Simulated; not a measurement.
# Eu2, PBE: a self-consistent calculation at fixed positions

Program: an electronic-structure code (development build), plane waves with its own PAW datasets. The cell matches entry 9010990 of the Crystallography Open Database, at 1.029 times its volume per atom.

## Input

Lengths are in Å, energies in eV and positions fractional. Keys for the starting density, mixing and convergence are left out.

```yaml
crystal:
  lattice:
    - [-2.32515144, 2.32515144, 2.32515144]
    - [2.32515144, -2.32515144, 2.32515144]
    - [4.65030288, 4.65030288, -4.65030288]
  atoms:
    - { symbol: Eu, position: [0.0, 0.0, 0.0], spin: 7.0 }
    - { symbol: Eu, position: [0.0, 0.0, 0.5], spin: 7.0 }
kpoints:
  mp_grid: { grid: [6, 6, 3], shift: [0.0, 0.0, 0.5] }
magnetization:
  spin_polarized: true
scf:
  occupations: { method: fermi_dirac }
  lower_state_search: "off"
hamiltonian:
  pseudopotentials: { kind: paw }
  xc: pbe
basis:
  ecutwfc: 420
```

## Result

- Free energy: -17532.8956 eV per cell, -8766.4478 eV per atom (its zero depends on the PAW datasets)
- Energy extrapolated to zero smearing: -17532.8251 eV per cell
- Valence electrons: 34
- k-points at the start of the run: 56 (the crystal's symmetry wasn't imposed)
- Spin: collinear
- Total spin moment of the cell: about 14.8 μB

Electrons near each atom are the smooth valence density's integral over a sphere (radii in Å: Eu 1.40). The spheres may overlap, only waves up to 11 Å⁻¹ are summed, and the values aren't ionic charges. The spin moments are the program's own, from other spheres that don't overlap.

| Atom | Electrons | Spin moment, μB |
|---|---|---|
| Eu 1 | 14.72 | 7.11 |
| Eu 2 | 14.72 | 7.11 |

Long-wave Fourier components of the smooth valence density, as its integral over the cell times exp(-iG·r), in electrons:

| h k l | d, Å | Re | Im |
|---|---|---|---|
| 0 0 2 | 3.288 | 20.9 | 0.00 |
| 0 1 0 | 3.288 | 20.9 | 0.00 |
| 0 1 -2 | 3.288 | 20.9 | 0.00 |
| 1 0 0 | 3.288 | 20.9 | 0.00 |
| 1 0 -2 | 3.288 | 20.9 | 0.00 |
| 1 -1 0 | 3.288 | 20.9 | 0.00 |
| 1 1 -2 | 2.325 | 15.2 | 0.00 |
| 1 -1 2 | 2.325 | 15.2 | 0.00 |
| 1 -1 -2 | 2.325 | 15.2 | 0.00 |
| 0 1 2 | 1.899 | 11.1 | 0.00 |
| 0 1 -4 | 1.899 | 11.1 | 0.00 |
| 0 2 -2 | 1.899 | 11.1 | 0.00 |
| 1 0 2 | 1.899 | 11.1 | 0.00 |
| 1 0 -4 | 1.899 | 11.1 | 0.00 |

This state isn't known to be the ground state.
